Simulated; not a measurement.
# Pb2F2Cl2, r2SCAN0: a self-consistent calculation at fixed positions

Program: an electronic-structure code (development build), plane waves with its own PAW datasets. The cell is a known structure type with other elements put in, at an estimated volume. It was generated, and needn't be a real material.

## Input

Lengths are in Å, energies in eV and positions fractional. Keys for the starting density, mixing and convergence are left out.

```yaml
crystal:
  lattice:
    - [4.111597, 0.0, 0.0]
    - [0.0, 4.111597, 0.0]
    - [0.0, 0.0, 7.465795]
  atoms:
    - { symbol: Pb, position: [0.0, 0.5, 0.195] }
    - { symbol: Pb, position: [0.5, 0.0, 0.805] }
    - { symbol: F, position: [0.0, 0.0, 0.0] }
    - { symbol: F, position: [0.5, 0.5, 0.0] }
    - { symbol: Cl, position: [0.0, 0.5, 0.65] }
    - { symbol: Cl, position: [0.5, 0.0, 0.35] }
kpoints:
  mp_grid: { grid: [3, 3, 2], shift: [0, 0, 0] }
magnetization:
  spin_polarized: false
scf:
  occupations: { method: methfessel_paxton, width: 0.0944 }
hamiltonian:
  pseudopotentials: { kind: paw }
  xc: r2scan0
basis:
  ecutwfc: 500
```

## Result

The hybrid ran on the mesh above. Its free energy and density were then corrected to a 5×5×3 mesh, by adding the change that an r2SCAN run showed between the two meshes.

- Free energy: -27628.0106 eV per cell, -4604.6684 eV per atom (its zero depends on the PAW datasets)
- Valence electrons: 56
- k-points at the start of the run: 6
- Spin: not polarised

Electrons near each atom are the smooth valence density's integral over a sphere (radii in Å: Pb 1.40, F 0.96, Cl 1.28). The spheres may overlap, only waves up to 11 Å⁻¹ are summed, and the values aren't ionic charges.

| Atom | Electrons |
|---|---|
| Pb 1 | 11.68 |
| Pb 2 | 11.68 |
| F 3 | 6.74 |
| F 4 | 6.74 |
| Cl 5 | 6.21 |
| Cl 6 | 6.21 |

Long-wave Fourier components of the smooth valence density, as its integral over the cell times exp(-iG·r), in electrons:

| h k l | d, Å | Re | Im |
|---|---|---|---|
| 0 0 1 | 7.466 | 14.3 | 0.00 |
| 0 0 2 | 3.733 | -4.51 | 0.00 |
| 0 1 1 | 3.602 | 0.00 | 9.20 |
| 0 1 -1 | 3.602 | 0.00 | -9.20 |
| 1 0 1 | 3.602 | 0.00 | -9.20 |
| 1 0 -1 | 3.602 | 0.00 | 9.20 |
| 1 1 0 | 2.907 | -10.3 | 0.00 |
| 1 -1 0 | 2.907 | -10.3 | 0.00 |
| 0 1 2 | 2.764 | 0.00 | 14.6 |
| 0 1 -2 | 2.764 | 0.00 | -14.6 |
| 1 0 2 | 2.764 | 0.00 | -14.6 |
| 1 0 -2 | 2.764 | 0.00 | 14.6 |
| 1 1 1 | 2.709 | 9.43 | 0.00 |
| 1 1 -1 | 2.709 | 9.43 | 0.00 |

This state isn't known to be the ground state.
